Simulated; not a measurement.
# P2Pd2Sr, a composed functional: a self-consistent calculation at fixed positions

Program: an electronic-structure code (development build), plane waves with its own PAW datasets. The cell is strained, with displaced atoms. It was generated, and needn't be a real material.

## Input

Lengths are in Å, energies in eV and positions fractional. Keys for the starting density, mixing and convergence are left out.

```yaml
crystal:
  lattice:
    - [-0.058013, 4.291768, 0.043365]
    - [4.313171, -0.058013, -0.015515]
    - [2.145356, 2.067188, -4.904983]
  atoms:
    - { symbol: P, position: [0.385482, 0.361494, 0.246746] }
    - { symbol: P, position: [0.630167, 0.610875, 0.790203] }
    - { symbol: Pd, position: [0.762847, 0.271491, 0.506813] }
    - { symbol: Pd, position: [0.217374, 0.776351, 0.50356] }
    - { symbol: Sr, position: [0.990542, 0.014141, 0.99085] }
kpoints:
  mp_grid: { grid: [3, 3, 2], shift: [0, 0, 0] }
magnetization:
  spin_polarized: false
scf:
  occupations: { method: fermi_dirac, width: 0.0844 }
hamiltonian:
  pseudopotentials: { kind: paw }
  xc:
    exchange: pbe
    correlation: pbe
    exx: { coeff: 0.313, omega: 0.32 }
basis:
  ecutwfc: 420
```

## Result

The hybrid ran on the mesh above. Its free energy and density were then corrected to a 5×5×4 mesh, by adding the change that a PBE run showed between the two meshes.

- Free energy: -19016.1622 eV per cell, -3803.2324 eV per atom (its zero depends on the PAW datasets)
- Valence electrons: 56
- k-points at the start of the run: 10
- Spin: not polarised

Electrons near each atom are the smooth valence density's integral over a sphere (radii in Å: P 1.39, Pd 1.40, Sr 1.40). The spheres may overlap, only waves up to 11 Å⁻¹ are summed, and the values aren't ionic charges.

| Atom | Electrons |
|---|---|
| P 1 | 4.77 |
| P 2 | 4.72 |
| Pd 3 | 17.46 |
| Pd 4 | 17.51 |
| Sr 5 | 8.09 |

Long-wave Fourier components of the smooth valence density, as its integral over the cell times exp(-iG·r), in electrons:

| h k l | d, Å | Re | Im |
|---|---|---|---|
| 0 0 1 | 4.918 | -22.3 | 1.30 |
| 1 0 0 | 3.962 | 6.09 | 0.83 |
| 0 1 1 | 3.959 | 1.55 | -0.03 |
| 0 1 0 | 3.939 | 2.59 | -0.93 |
| 1 0 1 | 3.904 | -2.47 | 1.27 |
| 1 -1 0 | 3.083 | -14.7 | -4.82 |
| 1 1 1 | 3.001 | -15.0 | 2.67 |
| 1 -1 -1 | 2.635 | 24.3 | 5.38 |
| 1 0 -1 | 2.631 | 2.54 | -0.15 |
| 0 1 2 | 2.619 | 4.86 | -0.07 |
| 0 1 -1 | 2.601 | 4.59 | -0.21 |
| 1 -1 1 | 2.590 | 23.9 | 4.34 |
| 1 0 2 | 2.580 | 8.09 | 0.33 |
| 1 1 0 | 2.572 | 24.0 | -1.90 |

This state isn't known to be the ground state.
